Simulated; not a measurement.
# Ga6LaTi3, PBE: a self-consistent calculation at fixed positions

Program: an electronic-structure code (development build), plane waves with its own PAW datasets. The cell is a crystal's, with a point defect. It was generated, and needn't be a real material.

## Input

Lengths are in Å, energies in eV and positions fractional. Keys for the starting density, mixing and convergence are left out.

```yaml
crystal:
  lattice:
    - [6.594462, 0.126073, -0.108354]
    - [0.126073, 6.275204, 0.064074]
    - [-0.069144, 0.040887, 4.147007]
  atoms:
    - { symbol: Ga, position: [0.012855, 0.014879, 0.988858] }
    - { symbol: Ga, position: [0.502725, 0.505021, 0.492849] }
    - { symbol: Ga, position: [0.173811, 0.381776, 0.997352] }
    - { symbol: Ga, position: [0.583845, 0.211177, 0.97171] }
    - { symbol: Ga, position: [0.825765, 0.57722, 0.983394] }
    - { symbol: Ga, position: [0.35217, 0.795177, 0.000797] }
    - { symbol: La, position: [0.315914, 0.129764, 0.497141] }
    - { symbol: Ti, position: [0.886835, 0.312104, 0.486641] }
    - { symbol: Ti, position: [0.697144, 0.875309, 0.527067] }
    - { symbol: Ti, position: [0.130677, 0.711892, 0.471603] }
kpoints:
  mp_grid: { grid: [3, 3, 4], shift: [0.0, 0.5, 0.5] }
magnetization:
  spin_polarized: false
scf:
  occupations: { method: fermi_dirac }
  lower_state_search: "off"
hamiltonian:
  pseudopotentials: { kind: paw }
  xc: pbe
basis:
  ecutwfc: 420
```

## Result

- Free energy: -36448.3329 eV per cell, -3644.8333 eV per atom (its zero depends on the PAW datasets)
- Energy extrapolated to zero smearing: -36448.2156 eV per cell
- Valence electrons: 125
- k-points at the start of the run: 18
- Spin: not polarised

Electrons near each atom are the smooth valence density's integral over a sphere (radii in Å: Ga 1.40, La 1.40, Ti 1.40). The spheres may overlap, only waves up to 11 Å⁻¹ are summed, and the values aren't ionic charges.

| Atom | Electrons |
|---|---|
| Ga 1 | 12.24 |
| Ga 2 | 12.20 |
| Ga 3 | 12.36 |
| Ga 4 | 12.19 |
| Ga 5 | 12.17 |
| Ga 6 | 12.25 |
| La 7 | 8.74 |
| Ti 8 | 10.86 |
| Ti 9 | 10.73 |
| Ti 10 | 10.93 |

Long-wave Fourier components of the smooth valence density, as its integral over the cell times exp(-iG·r), in electrons:

| h k l | d, Å | Re | Im |
|---|---|---|---|
| 1 0 0 | 6.588 | 1.83 | -3.13 |
| 0 1 0 | 6.271 | -6.19 | -1.69 |
| 1 1 0 | 4.635 | 5.09 | -2.40 |
| 1 -1 0 | 4.455 | -2.89 | -2.26 |
| 0 0 1 | 4.145 | 8.78 | 2.41 |
| 1 0 -1 | 3.563 | 11.2 | -4.53 |
| 0 1 1 | 3.492 | 5.81 | -3.39 |
| 1 0 1 | 3.456 | 3.74 | -8.03 |
| 0 1 -1 | 3.425 | 3.50 | -7.46 |
| 2 0 0 | 3.294 | 1.15 | -2.39 |
| 0 2 0 | 3.135 | -3.89 | 4.91 |
| 1 1 -1 | 3.102 | -2.94 | -0.50 |
| 1 -1 -1 | 3.093 | -4.71 | -7.50 |
| 1 1 1 | 3.077 | -5.16 | -5.13 |

This state isn't known to be the ground state.
